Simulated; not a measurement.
# Ti2Pr2Ge2Sr2Pt3S2F2, PBE: a self-consistent calculation at fixed positions

Program: an electronic-structure code (development build), plane waves with its own PAW datasets. The cell is a stack of two films. It was generated, and needn't be a real material.

## Input

Lengths are in Å, energies in eV and positions fractional. Keys for the starting density, mixing and convergence are left out.

```yaml
crystal:
  lattice:
    - [3.974462, -0.023223, -0.017376]
    - [0.023223, -3.967484, -0.011512]
    - [-0.076138, 0.050444, 17.304237]
  atoms:
    - { symbol: Ti, position: [0.246621, 0.810476, 0.226537] }
    - { symbol: Ti, position: [0.720983, 0.282215, 0.224275] }
    - { symbol: Pr, position: [0.254022, 0.305233, 0.069639] }
    - { symbol: Pr, position: [0.775482, 0.802137, 0.386769] }
    - { symbol: Ge, position: [0.25022, 0.303935, 0.326463] }
    - { symbol: Ge, position: [0.733332, 0.786917, 0.134679] }
    - { symbol: Sr, position: [0.861794, 0.444775, 0.846617] }
    - { symbol: Sr, position: [0.362985, 0.990291, 0.529583] }
    - { symbol: Pt, position: [0.367668, 0.935125, 0.947405] }
    - { symbol: S, position: [0.378814, 0.986431, 0.773267] }
    - { symbol: S, position: [0.872335, 0.503272, 0.606895] }
    - { symbol: Pt, position: [0.866514, 0.932446, 0.685828] }
    - { symbol: Pt, position: [0.305814, 0.424517, 0.68254] }
    - { symbol: F, position: [0.859065, 0.984942, 0.941073] }
    - { symbol: F, position: [0.360118, 0.410468, 0.942139] }
kpoints:
  mp_grid: { grid: [5, 5, 1], shift: [0.5, 0.5, 0.0] }
magnetization:
  spin_polarized: false
scf:
  occupations: { method: fermi_dirac }
  lower_state_search: "off"
hamiltonian:
  pseudopotentials: { kind: paw }
  xc: pbe
basis:
  ecutwfc: 420
```

## Result

- Free energy: -75538.0261 eV per cell, -5035.8684 eV per atom (its zero depends on the PAW datasets)
- Energy extrapolated to zero smearing: -75537.4822 eV per cell
- Valence electrons: 178
- k-points at the start of the run: 13
- Spin: not polarised

Electrons near each atom are the smooth valence density's integral over a sphere (radii in Å: Ti 1.40, Pr 1.40, Ge 1.40, Sr 1.40, Pt 1.40, S 1.32, F 0.96). The spheres may overlap, only waves up to 11 Å⁻¹ are summed, and the values aren't ionic charges.

| Atom | Electrons |
|---|---|
| Ti 1 | 11.16 |
| Ti 2 | 11.16 |
| Pr 3 | 10.65 |
| Pr 4 | 10.56 |
| Ge 5 | 13.25 |
| Ge 6 | 13.39 |
| Sr 7 | 8.13 |
| Sr 8 | 8.15 |
| Pt 9 | 17.63 |
| S 10 | 5.57 |
| S 11 | 5.88 |
| Pt 12 | 17.34 |
| Pt 13 | 17.35 |
| F 14 | 6.82 |
| F 15 | 6.89 |

Long-wave Fourier components of the smooth valence density, as its integral over the cell times exp(-iG·r), in electrons:

| h k l | d, Å | Re | Im |
|---|---|---|---|
| 0 0 1 | 17.303 | 16.0 | 2.83 |
| 0 0 2 | 8.652 | -19.9 | -10.7 |
| 0 0 3 | 5.768 | 30.5 | 15.1 |
| 0 0 4 | 4.326 | -7.86 | 37.3 |
| 1 0 0 | 3.974 | -6.44 | -12.7 |
| 0 1 0 | 3.967 | 14.2 | 0.75 |
| 1 0 -1 | 3.881 | -11.8 | -7.47 |
| 0 1 -1 | 3.872 | 5.16 | -0.63 |
| 1 0 1 | 3.866 | -5.22 | 0.78 |
| 0 1 1 | 3.862 | 7.20 | 3.20 |
| 1 0 -2 | 3.623 | -18.3 | -3.71 |
| 0 1 -2 | 3.614 | 4.91 | 1.11 |
| 1 0 2 | 3.599 | -1.78 | -10.6 |
| 0 1 2 | 3.598 | 18.0 | 8.08 |

This state isn't known to be the ground state.
